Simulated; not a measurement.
# Ag2Ge2Ca, PBE: a self-consistent calculation at fixed positions

Program: an electronic-structure code (development build), plane waves with its own PAW datasets. The cell is strained, with displaced atoms. It was generated, and needn't be a real material.

## Input

Lengths are in Å, energies in eV and positions fractional. Keys for the starting density, mixing and convergence are left out.

```yaml
crystal:
  lattice:
    - [0.010855, 4.41814, -0.090985]
    - [4.266677, 0.010855, 0.002427]
    - [2.135702, 2.329332, -5.533842]
  atoms:
    - { symbol: Ag, position: [0.741541, 0.241904, 0.508628] }
    - { symbol: Ag, position: [0.267481, 0.753375, 0.488826] }
    - { symbol: Ge, position: [0.398, 0.40018, 0.209674] }
    - { symbol: Ge, position: [0.59111, 0.591518, 0.779824] }
    - { symbol: Ca, position: [0.975373, 0.987781, 0.024803] }
kpoints:
  mp_grid: { grid: [5, 5, 4], shift: [0.0, 0.5, 0.5] }
magnetization:
  spin_polarized: false
scf:
  occupations: { method: fermi_dirac }
  lower_state_search: "off"
hamiltonian:
  pseudopotentials: { kind: paw }
  xc: pbe
basis:
  ecutwfc: 420
```

## Result

- Free energy: -25589.3581 eV per cell, -5117.8716 eV per atom (its zero depends on the PAW datasets)
- Energy extrapolated to zero smearing: -25589.3321 eV per cell
- Valence electrons: 76
- k-points at the start of the run: 50
- Spin: not polarised

Electrons near each atom are the smooth valence density's integral over a sphere (radii in Å: Ag 1.40, Ge 1.40, Ca 1.40). The spheres may overlap, only waves up to 11 Å⁻¹ are summed, and the values aren't ionic charges.

| Atom | Electrons |
|---|---|
| Ag 1 | 18.12 |
| Ag 2 | 18.13 |
| Ge 3 | 13.07 |
| Ge 4 | 13.06 |
| Ca 5 | 8.40 |

Long-wave Fourier components of the smooth valence density, as its integral over the cell times exp(-iG·r), in electrons:

| h k l | d, Å | Re | Im |
|---|---|---|---|
| 0 0 1 | 5.486 | -19.9 | -1.35 |
| 1 0 1 | 4.156 | -9.03 | -1.13 |
| 1 0 0 | 4.038 | -14.0 | 0.51 |
| 0 1 0 | 3.978 | -10.4 | 0.06 |
| 0 1 1 | 3.975 | -8.65 | -1.48 |
| 1 1 1 | 3.076 | -0.71 | 2.38 |
| 1 -1 0 | 3.061 | -0.39 | 1.71 |
| 1 0 2 | 2.876 | 15.7 | 0.08 |
| 0 1 -1 | 2.779 | 9.56 | 1.14 |
| 0 1 2 | 2.775 | 12.2 | -0.43 |
| 1 0 -1 | 2.761 | 15.2 | 1.47 |
| 0 0 2 | 2.743 | 11.7 | -2.33 |
| 1 1 2 | 2.716 | 29.8 | -0.18 |
| 1 -1 1 | 2.707 | 32.4 | -1.05 |

This state isn't known to be the ground state.
